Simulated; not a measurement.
# SbBa2O6Nd, r2SCAN: a self-consistent calculation at fixed positions

Program: an electronic-structure code (development build), plane waves with its own PAW datasets. The cell is a slab in vacuum. It was generated, and needn't be a real material.

## Input

Lengths are in Å, energies in eV and positions fractional. Keys for the starting density, mixing and convergence are left out.

```yaml
crystal:
  lattice:
    - [5.963529, 0.0, 0.0]
    - [3.093941, -5.308408, 0.0]
    - [0.0, 0.0, 15.608012]
  atoms:
    - { symbol: Sb, position: [0.093085, 0.132344, 0.108555] }
    - { symbol: Ba, position: [0.407931, 0.446898, 0.190809] }
    - { symbol: Ba, position: [0.753426, 0.799475, 0.041888] }
    - { symbol: O, position: [0.409504, 0.959008, 0.182909] }
    - { symbol: O, position: [0.941962, 0.454252, 0.198138] }
    - { symbol: O, position: [0.804017, 0.259089, 0.04974] }
    - { symbol: O, position: [0.300722, 0.788602, 0.044958] }
    - { symbol: O, position: [0.293841, 0.290684, 0.037921] }
    - { symbol: O, position: [0.951526, 0.985582, 0.197098] }
    - { symbol: Nd, position: [0.733701, 0.802236, 0.274096] }
kpoints:
  mp_grid: { grid: [4, 4, 1], shift: [0.5, 0.5, 0.0] }
magnetization:
  spin_polarized: false
scf:
  occupations: { method: cold, width: 0.1717 }
hamiltonian:
  pseudopotentials: { kind: paw }
  xc: r2scan
basis:
  ecutwfc: 500
```

## Result

- Free energy: -29185.8383 eV per cell, -2918.5838 eV per atom (its zero depends on the PAW datasets)
- Energy extrapolated to zero smearing: -29185.8044 eV per cell
- Valence electrons: 85
- k-points at the start of the run: 8
- Spin: not polarised

Electrons near each atom are the smooth valence density's integral over a sphere (radii in Å: Sb 1.40, Ba 1.40, O 0.95, Nd 1.40). The spheres may overlap, only waves up to 11 Å⁻¹ are summed, and the values aren't ionic charges.

| Atom | Electrons |
|---|---|
| Sb 1 | 13.92 |
| Ba 2 | 7.33 |
| Ba 3 | 7.30 |
| O 4 | 5.72 |
| O 5 | 5.66 |
| O 6 | 5.79 |
| O 7 | 5.56 |
| O 8 | 5.51 |
| O 9 | 5.65 |
| Nd 10 | 11.66 |

Long-wave Fourier components of the smooth valence density, as its integral over the cell times exp(-iG·r), in electrons:

| h k l | d, Å | Re | Im |
|---|---|---|---|
| 0 0 1 | 15.608 | 45.8 | -55.4 |
| 0 0 2 | 7.804 | -5.93 | -40.3 |
| 0 1 0 | 5.308 | 12.4 | -0.34 |
| 1 1 0 | 5.246 | -8.20 | -9.85 |
| 0 0 3 | 5.203 | -5.58 | -7.36 |
| 1 0 0 | 5.152 | 8.03 | 1.63 |
| 0 1 1 | 5.026 | 9.63 | -16.4 |
| 0 1 -1 | 5.026 | 4.71 | -0.01 |
| 1 1 1 | 4.973 | -3.46 | -2.12 |
| 1 1 -1 | 4.973 | 7.63 | -17.2 |
| 1 0 1 | 4.893 | 9.75 | -12.8 |
| 1 0 -1 | 4.893 | 1.97 | -1.36 |
| 0 1 2 | 4.389 | -11.3 | -16.4 |
| 0 1 -2 | 4.389 | 11.3 | -1.27 |

This state isn't known to be the ground state.
